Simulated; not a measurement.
# CuZn, PBE: a self-consistent calculation at fixed positions

Program: an electronic-structure code (development build), plane waves with its own PAW datasets. The cell is a known structure type with other elements put in, at an estimated volume. It was generated, and needn't be a real material.

## Input

Lengths are in Å, energies in eV and positions fractional. Keys for the starting density, mixing and convergence are left out.

```yaml
crystal:
  lattice:
    - [2.84814696, 0.0, 0.0]
    - [0.0, 2.84814696, 0.0]
    - [0.0, 0.0, 2.84814696]
  atoms:
    - { symbol: Cu, position: [0.5, 0.5, 0.5] }
    - { symbol: Zn, position: [0.0, 0.0, 0.0] }
kpoints:
  mp_grid: { grid: [6, 6, 6], shift: [0.0, 0.0, 0.0] }
magnetization:
  spin_polarized: false
scf:
  occupations: { method: gaussian, width: 0.1454 }
  lower_state_search: "off"
hamiltonian:
  pseudopotentials: { kind: paw }
  xc: pbe
basis:
  ecutwfc: 420
```

## Result

- Free energy: -9944.1515 eV per cell, -4972.0758 eV per atom (its zero depends on the PAW datasets)
- Energy extrapolated to zero smearing: -9944.1454 eV per cell
- Valence electrons: 31
- k-points at the start of the run: 20
- Spin: not polarised

Electrons near each atom are the smooth valence density's integral over a sphere (radii in Å: Cu 1.40, Zn 1.40). The spheres may overlap, only waves up to 11 Å⁻¹ are summed, and the values aren't ionic charges.

| Atom | Electrons |
|---|---|
| Cu 1 | 18.82 |
| Zn 2 | 11.67 |

Long-wave Fourier components of the smooth valence density, as its integral over the cell times exp(-iG·r), in electrons:

| h k l | d, Å | Re | Im |
|---|---|---|---|
| 0 0 1 | 2.848 | -6.02 | 0.00 |
| 0 1 0 | 2.848 | -6.02 | 0.00 |
| 1 0 0 | 2.848 | -6.02 | 0.00 |
| 0 1 1 | 2.014 | 17.8 | 0.00 |
| 0 1 -1 | 2.014 | 17.8 | 0.00 |
| 1 0 1 | 2.014 | 17.8 | 0.00 |
| 1 0 -1 | 2.014 | 17.8 | 0.00 |
| 1 1 0 | 2.014 | 17.8 | 0.00 |
| 1 -1 0 | 2.014 | 17.8 | 0.00 |
| 1 1 1 | 1.644 | -4.19 | 0.00 |
| 1 1 -1 | 1.644 | -4.19 | 0.00 |
| 1 -1 1 | 1.644 | -4.19 | 0.00 |
| 1 -1 -1 | 1.644 | -4.19 | 0.00 |
| 0 0 2 | 1.424 | 12.6 | 0.00 |

This state isn't known to be the ground state.
